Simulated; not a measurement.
# K3GaTe6, a composed functional: a self-consistent calculation at fixed positions

Program: an electronic-structure code (development build), plane waves with its own PAW datasets. The cell is a known structure type with other elements put in, at an estimated volume. It was generated, and needn't be a real material.

## Input

Lengths are in Å, energies in eV and positions fractional. Keys for the starting density, mixing and convergence are left out.

```yaml
crystal:
  lattice:
    - [0.0, 5.147031, 5.147031]
    - [5.147031, 0.0, 5.147031]
    - [5.147031, 5.147031, 0.0]
  atoms:
    - { symbol: K, position: [0.25, 0.25, 0.25] }
    - { symbol: K, position: [0.75, 0.75, 0.75] }
    - { symbol: K, position: [0.0, 0.0, 0.0] }
    - { symbol: Ga, position: [0.5, 0.5, 0.5] }
    - { symbol: Te, position: [0.7098, 0.2902, 0.2902] }
    - { symbol: Te, position: [0.2902, 0.7098, 0.2902] }
    - { symbol: Te, position: [0.2902, 0.7098, 0.7098] }
    - { symbol: Te, position: [0.7098, 0.2902, 0.7098] }
    - { symbol: Te, position: [0.2902, 0.2902, 0.7098] }
    - { symbol: Te, position: [0.7098, 0.7098, 0.2902] }
kpoints:
  mp_grid: { grid: [2, 2, 2], shift: [0, 0, 0] }
magnetization:
  spin_polarized: false
scf:
  occupations: { method: fermi_dirac, width: 0.0152 }
hamiltonian:
  pseudopotentials: { kind: paw }
  xc:
    exchange: pbe
    correlation: pbe
    exx: { coeff: 0.379, omega: 0.213 }
basis:
  ecutwfc: 420
```

## Result

The hybrid ran on the mesh above. Its free energy and density were then corrected to a 3×3×3 mesh, by adding the change that a PBE run showed between the two meshes.

- Free energy: -50308.7804 eV per cell, -5030.8780 eV per atom (its zero depends on the PAW datasets)
- Valence electrons: 136
- k-points at the start of the run: 3
- Spin: not polarised

Electrons near each atom are the smooth valence density's integral over a sphere (radii in Å: K 1.40, Ga 1.40, Te 1.40). The spheres may overlap, only waves up to 11 Å⁻¹ are summed, and the values aren't ionic charges.

| Atom | Electrons |
|---|---|
| K 1 | 7.82 |
| K 2 | 7.82 |
| K 3 | 8.05 |
| Ga 4 | 15.01 |
| Te 5 | 14.43 |
| Te 6 | 14.43 |
| Te 7 | 14.43 |
| Te 8 | 14.43 |
| Te 9 | 14.43 |
| Te 10 | 14.43 |

Long-wave Fourier components of the smooth valence density, as its integral over the cell times exp(-iG·r), in electrons:

| h k l | d, Å | Re | Im |
|---|---|---|---|
| 0 0 1 | 5.943 | -24.7 | 0.00 |
| 0 1 0 | 5.943 | -24.7 | 0.00 |
| 1 0 0 | 5.943 | -24.7 | 0.00 |
| 1 1 1 | 5.943 | -24.7 | 0.00 |
| 0 1 1 | 5.147 | 33.5 | 0.00 |
| 1 0 1 | 5.147 | 33.5 | 0.00 |
| 1 1 0 | 5.147 | 33.5 | 0.00 |
| 0 1 -1 | 3.639 | 11.1 | 0.00 |
| 1 0 -1 | 3.639 | 11.1 | 0.00 |
| 1 1 2 | 3.639 | 11.1 | 0.00 |
| 1 -1 0 | 3.639 | 11.1 | 0.00 |
| 1 2 1 | 3.639 | 11.1 | 0.00 |
| 2 1 1 | 3.639 | 11.1 | 0.00 |
| 0 1 2 | 3.104 | -0.51 | 0.00 |

This state isn't known to be the ground state.
